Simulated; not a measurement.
# Na15F16, r2SCAN: a self-consistent calculation at fixed positions

Program: an electronic-structure code (development build), plane waves with its own PAW datasets. The cell is a crystal's, with a point defect. It was generated, and needn't be a real material.

## Input

Lengths are in Å, energies in eV and positions fractional. Keys for the starting density, mixing and convergence are left out.

```yaml
crystal:
  lattice:
    - [-4.67371936, 4.67371936, 4.67371936]
    - [4.67371936, -4.67371936, 4.67371936]
    - [4.67371936, 4.67371936, -4.67371936]
  atoms:
    - { symbol: Na, position: [0.0, 0.25, 0.75] }
    - { symbol: Na, position: [0.0, 0.5, 0.5] }
    - { symbol: Na, position: [0.0, 0.75, 0.25] }
    - { symbol: Na, position: [0.25, 0.0, 0.75] }
    - { symbol: Na, position: [0.25, 0.25, 0.5] }
    - { symbol: Na, position: [0.25, 0.5, 0.25] }
    - { symbol: Na, position: [0.25, 0.75, 0.0] }
    - { symbol: Na, position: [0.5, 0.0, 0.5] }
    - { symbol: Na, position: [0.5, 0.25, 0.25] }
    - { symbol: Na, position: [0.5, 0.5, 0.0] }
    - { symbol: Na, position: [0.5, 0.75, 0.75] }
    - { symbol: Na, position: [0.75, 0.0, 0.25] }
    - { symbol: Na, position: [0.75, 0.25, 0.0] }
    - { symbol: Na, position: [0.75, 0.5, 0.75] }
    - { symbol: Na, position: [0.75, 0.75, 0.5] }
    - { symbol: F, position: [0.5, 0.5, 0.5] }
    - { symbol: F, position: [0.5, 0.75, 0.25] }
    - { symbol: F, position: [0.5, 0.0, 0.0] }
    - { symbol: F, position: [0.5, 0.25, 0.75] }
    - { symbol: F, position: [0.75, 0.5, 0.25] }
    - { symbol: F, position: [0.75, 0.75, 0.0], spin: 0.1667 }
    - { symbol: F, position: [0.75, 0.0, 0.75], spin: 0.1667 }
    - { symbol: F, position: [0.75, 0.25, 0.5] }
    - { symbol: F, position: [0.0, 0.5, 0.0] }
    - { symbol: F, position: [0.0, 0.75, 0.75], spin: 0.1667 }
    - { symbol: F, position: [0.0, 0.0, 0.5] }
    - { symbol: F, position: [0.0, 0.25, 0.25], spin: 0.1667 }
    - { symbol: F, position: [0.25, 0.5, 0.75] }
    - { symbol: F, position: [0.25, 0.75, 0.5] }
    - { symbol: F, position: [0.25, 0.0, 0.25], spin: 0.1667 }
    - { symbol: F, position: [0.25, 0.25, 0.0], spin: 0.1667 }
kpoints:
  mp_grid: { grid: [3, 3, 3], shift: [0.0, 0.0, 0.0] }
magnetization:
  spin_polarized: true
scf:
  occupations: { method: fermi_dirac, width: 0.0977 }
hamiltonian:
  pseudopotentials: { kind: paw }
  xc: r2scan
basis:
  ecutwfc: 500
```

## Result

- Free energy: -35326.2357 eV per cell, -1139.5560 eV per atom (its zero depends on the PAW datasets)
- Energy extrapolated to zero smearing: -35326.0793 eV per cell
- Valence electrons: 247
- k-points at the start of the run: 4
- Spin: collinear

Electrons near each atom are the smooth valence density's integral over a sphere (radii in Å: Na 1.40, F 0.96). The spheres may overlap, only waves up to 11 Å⁻¹ are summed, and the values aren't ionic charges. The spin moments are the program's own, from other spheres that don't overlap.

| Atom | Electrons | Spin moment, μB |
|---|---|---|
| Na 1 | 8.40 | 0.00 |
| Na 2 | 8.40 | 0.00 |
| Na 3 | 8.40 | 0.00 |
| Na 4 | 8.40 | 0.00 |
| Na 5 | 8.40 | 0.00 |
| Na 6 | 8.40 | 0.00 |
| Na 7 | 8.40 | 0.00 |
| Na 8 | 8.40 | 0.00 |
| Na 9 | 8.40 | 0.00 |
| Na 10 | 8.40 | 0.00 |
| Na 11 | 8.40 | 0.00 |
| Na 12 | 8.40 | 0.00 |
| Na 13 | 8.40 | 0.00 |
| Na 14 | 8.40 | 0.00 |
| Na 15 | 8.40 | 0.00 |
| F 16 | 6.74 | 0.00 |
| F 17 | 6.74 | 0.01 |
| F 18 | 6.74 | 0.00 |
| F 19 | 6.74 | 0.01 |
| F 20 | 6.74 | 0.01 |
| F 21 | 6.68 | 0.13 |
| F 22 | 6.68 | 0.13 |
| F 23 | 6.74 | 0.01 |
| F 24 | 6.74 | 0.00 |
| F 25 | 6.68 | 0.13 |
| F 26 | 6.74 | 0.00 |
| F 27 | 6.68 | 0.13 |
| F 28 | 6.74 | 0.01 |
| F 29 | 6.74 | 0.01 |
| F 30 | 6.68 | 0.13 |
| F 31 | 6.68 | 0.13 |

Long-wave Fourier components of the smooth valence density, as its integral over the cell times exp(-iG·r), in electrons:

| h k l | d, Å | Re | Im |
|---|---|---|---|
| 0 0 1 | 6.610 | -8.13 | 0.00 |
| 0 1 0 | 6.610 | -8.13 | 0.00 |
| 0 1 -1 | 6.610 | -8.13 | 0.00 |
| 1 0 0 | 6.610 | -8.13 | 0.00 |
| 1 0 -1 | 6.610 | -8.13 | 0.00 |
| 1 -1 0 | 6.610 | -8.13 | 0.00 |
| 1 1 -1 | 4.674 | -7.68 | 0.00 |
| 1 -1 1 | 4.674 | -7.68 | 0.00 |
| 1 -1 -1 | 4.674 | -7.68 | 0.00 |
| 0 1 1 | 3.816 | -7.16 | 0.00 |
| 0 1 -2 | 3.816 | -7.16 | 0.00 |
| 0 2 -1 | 3.816 | -7.16 | 0.00 |
| 1 0 1 | 3.816 | -7.16 | 0.00 |
| 1 0 -2 | 3.816 | -7.16 | 0.00 |

This state isn't known to be the ground state.
